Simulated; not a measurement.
# O6Tb2W6, r2SCAN: a self-consistent calculation at fixed positions

Program: an electronic-structure code (development build), plane waves with its own PAW datasets. The cell is disordered. It was generated, and needn't be a real material.

## Input

Lengths are in Å, energies in eV and positions fractional. Keys for the starting density, mixing and convergence are left out.

```yaml
crystal:
  lattice:
    - [5.258227, -0.017968, 0.644507]
    - [1.005349, 6.94798, -0.523011]
    - [0.725324, -0.006919, 5.351098]
  atoms:
    - { symbol: O, position: [0.480105, 0.570985, 0.580586] }
    - { symbol: O, position: [0.341127, 0.890733, 0.803903] }
    - { symbol: O, position: [0.324418, 0.944534, 0.431535] }
    - { symbol: O, position: [0.203972, 0.527661, 0.890582] }
    - { symbol: O, position: [0.586053, 0.346362, 0.610979] }
    - { symbol: O, position: [0.253748, 0.990545, 0.13143] }
    - { symbol: Tb, position: [0.111517, 0.257216, 0.438782] }
    - { symbol: Tb, position: [0.724049, 0.965269, 0.534014] }
    - { symbol: W, position: [0.362515, 0.571399, 0.213541] }
    - { symbol: W, position: [0.302599, 0.221927, 0.888629] }
    - { symbol: W, position: [0.93455, 0.887254, 0.983381] }
    - { symbol: W, position: [0.846216, 0.586599, 0.26522] }
    - { symbol: W, position: [0.783852, 0.577957, 0.776788] }
    - { symbol: W, position: [0.742878, 0.263981, 0.040899] }
kpoints:
  mp_grid: { grid: [4, 3, 4], shift: [0.0, 0.0, 0.5] }
magnetization:
  spin_polarized: false
scf:
  occupations: { method: cold, width: 0.013 }
hamiltonian:
  pseudopotentials: { kind: paw }
  xc: r2scan
basis:
  ecutwfc: 500
```

## Result

- Free energy: -85678.8033 eV per cell, -6119.9145 eV per atom (its zero depends on the PAW datasets)
- Energy extrapolated to zero smearing: -85678.8034 eV per cell
- Valence electrons: 158
- k-points at the start of the run: 24
- Spin: not polarised

Electrons near each atom are the smooth valence density's integral over a sphere (radii in Å: O 0.95, Tb 1.40, W 1.40). The spheres may overlap, only waves up to 11 Å⁻¹ are summed, and the values aren't ionic charges.

| Atom | Electrons |
|---|---|
| O 1 | 5.65 |
| O 2 | 5.60 |
| O 3 | 5.52 |
| O 4 | 5.67 |
| O 5 | 5.64 |
| O 6 | 5.63 |
| Tb 7 | 17.19 |
| Tb 8 | 17.08 |
| W 9 | 12.49 |
| W 10 | 12.57 |
| W 11 | 12.49 |
| W 12 | 12.81 |
| W 13 | 12.59 |
| W 14 | 12.58 |

Long-wave Fourier components of the smooth valence density, as its integral over the cell times exp(-iG·r), in electrons:

| h k l | d, Å | Re | Im |
|---|---|---|---|
| 0 1 0 | 6.951 | -4.68 | -7.48 |
| 0 0 1 | 5.201 | -0.36 | 0.27 |
| 1 0 0 | 5.067 | 2.97 | 4.08 |
| 1 1 0 | 4.419 | -8.42 | -4.58 |
| 0 1 -1 | 4.362 | -5.84 | -2.34 |
| 1 0 1 | 4.229 | -0.51 | -14.3 |
| 0 1 1 | 3.991 | -4.61 | 6.83 |
| 1 -1 0 | 3.833 | 14.6 | -0.75 |
| 1 1 1 | 3.694 | 7.69 | 3.44 |
| 1 -1 1 | 3.537 | 1.85 | -19.8 |
| 0 2 0 | 3.475 | 12.7 | -0.20 |
| 1 0 -1 | 3.229 | 11.4 | 2.84 |
| 1 1 -1 | 3.115 | 17.8 | 11.4 |
| 1 2 0 | 3.088 | -10.8 | 10.1 |

This state isn't known to be the ground state.
